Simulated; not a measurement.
# SbSe4Sr3, BLYP: a self-consistent calculation at fixed positions

Program: an electronic-structure code (development build), plane waves with its own PAW datasets. The cell is a known structure type with other elements put in, then strained and with its atoms displaced. It was generated, and needn't be a real material.

## Input

Lengths are in Å, energies in eV and positions fractional. Keys for the starting density, mixing and convergence are left out.

```yaml
crystal:
  lattice:
    - [-3.841274, 3.947866, 4.010734]
    - [3.834843, -3.943954, 4.000391]
    - [3.862484, 3.965164, -4.006822]
  atoms:
    - { symbol: Sb, position: [0.00791, 0.998305, 0.998975] }
    - { symbol: Se, position: [0.367432, 0.367343, 0.376724] }
    - { symbol: Se, position: [0.625684, 0.001481, 0.993961] }
    - { symbol: Se, position: [0.995635, 0.011114, 0.620213] }
    - { symbol: Se, position: [0.005108, 0.613275, 0.994972] }
    - { symbol: Sr, position: [0.995163, 0.488817, 0.490536] }
    - { symbol: Sr, position: [0.501045, 0.999629, 0.480291] }
    - { symbol: Sr, position: [0.484813, 0.485688, 0.00158] }
kpoints:
  mp_grid: { grid: [3, 3, 3], shift: [0.5, 0.5, 0.5] }
magnetization:
  spin_polarized: false
scf:
  occupations: { method: fermi_dirac }
  lower_state_search: "off"
hamiltonian:
  pseudopotentials: { kind: paw }
  xc: blyp
basis:
  ecutwfc: 420
```

## Result

- Free energy: -39100.3554 eV per cell, -4887.5444 eV per atom (its zero depends on the PAW datasets)
- Energy extrapolated to zero smearing: -39100.2746 eV per cell
- Valence electrons: 109
- k-points at the start of the run: 14
- Spin: not polarised

Electrons near each atom are the smooth valence density's integral over a sphere (radii in Å: Sb 1.40, Se 1.40, Sr 1.40). The spheres may overlap, only waves up to 11 Å⁻¹ are summed, and the values aren't ionic charges.

| Atom | Electrons |
|---|---|
| Sb 1 | 13.23 |
| Se 2 | 15.12 |
| Se 3 | 15.06 |
| Se 4 | 15.08 |
| Se 5 | 15.07 |
| Sr 6 | 8.01 |
| Sr 7 | 8.03 |
| Sr 8 | 8.01 |

Long-wave Fourier components of the smooth valence density, as its integral over the cell times exp(-iG·r), in electrons:

| h k l | d, Å | Re | Im |
|---|---|---|---|
| 1 0 0 | 5.633 | 13.9 | -1.55 |
| 0 1 -1 | 5.627 | 12.0 | 1.10 |
| 1 0 -1 | 5.555 | 13.6 | -1.89 |
| 0 1 0 | 5.546 | 13.1 | -3.42 |
| 0 0 1 | 5.532 | 13.0 | -0.56 |
| 1 -1 0 | 5.503 | 12.1 | 2.10 |
| 1 1 -1 | 4.006 | -6.68 | 0.30 |
| 1 -1 1 | 3.957 | -9.62 | -0.63 |
| 1 -1 -1 | 3.849 | -7.96 | -1.10 |
| 1 1 -2 | 3.245 | 1.63 | 31.8 |
| 1 1 0 | 3.244 | -1.83 | 27.1 |
| 2 0 -1 | 3.241 | -0.06 | -29.2 |
| 0 2 -1 | 3.236 | 0.47 | -26.4 |
| 1 0 1 | 3.228 | -1.57 | 26.2 |

This state isn't known to be the ground state.
